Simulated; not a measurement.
# TaCuN2, revPBE0: a self-consistent calculation at fixed positions

Program: an electronic-structure code (development build), plane waves with its own PAW datasets. The cell matches entry 4030363 of the Crystallography Open Database, at 1.030 times its volume per atom.

## Input

Lengths are in Å, energies in eV and positions fractional. Keys for the starting density, mixing and convergence are left out.

```yaml
crystal:
  lattice:
    - [1.58338403, 0.91417202, 5.86969951]
    - [-1.58338403, 0.91417202, 5.86969951]
    - [0.0, -1.82833394, 5.86969951]
  atoms:
    - { symbol: Ta, position: [0.5, 0.5, 0.5] }
    - { symbol: Cu, position: [0.0, 0.0, 0.0], spin: 1.0 }
    - { symbol: "N", position: [0.119, 0.119, 0.119] }
    - { symbol: "N", position: [0.881, 0.881, 0.881] }
kpoints:
  mp_grid: { grid: [4, 4, 4], shift: [0, 0, 0] }
magnetization:
  spin_polarized: true
scf:
  occupations: { method: fermi_dirac }
hamiltonian:
  pseudopotentials: { kind: paw }
  xc: revpbe0
basis:
  ecutwfc: 420
```

## Result

The hybrid ran on the mesh above. Its free energy and density were then corrected to a 7×7×7 mesh, by adding the change that a revPBE run showed between the two meshes.

- Free energy: -17334.8011 eV per cell, -4333.7003 eV per atom (its zero depends on the PAW datasets)
- Valence electrons: 42
- k-points at the start of the run: 13
- Spin: collinear, with every site's spin moment under 0.01 μB

Electrons near each atom are the smooth valence density's integral over a sphere (radii in Å: Ta 1.40, Cu 1.40, N 1.02). The spheres may overlap, only waves up to 11 Å⁻¹ are summed, and the values aren't ionic charges.

| Atom | Electrons |
|---|---|
| Ta 1 | 11.97 |
| Cu 2 | 18.39 |
| N 3 | 5.21 |
| N 4 | 5.21 |

Long-wave Fourier components of the smooth valence density, as its integral over the cell times exp(-iG·r), in electrons:

| h k l | d, Å | Re | Im |
|---|---|---|---|
| 1 1 1 | 5.870 | 1.32 | 0.00 |
| 2 2 2 | 2.935 | 19.2 | 0.00 |
| 0 1 0 | 2.710 | 13.0 | 0.00 |
| 1 0 0 | 2.710 | 13.0 | 0.00 |
| 0 0 1 | 2.710 | 13.0 | 0.00 |
| 0 1 1 | 2.618 | 19.5 | 0.00 |
| 1 0 1 | 2.618 | 19.5 | 0.00 |
| 1 1 0 | 2.618 | 19.5 | 0.00 |
| 1 2 1 | 2.328 | 12.0 | 0.00 |
| 1 1 2 | 2.328 | 12.0 | 0.00 |
| 2 1 1 | 2.328 | 12.0 | 0.00 |
| 1 2 2 | 2.164 | 4.11 | 0.00 |
| 2 1 2 | 2.164 | 4.11 | 0.00 |
| 2 2 1 | 2.164 | 4.11 | 0.00 |

This state isn't known to be the ground state.
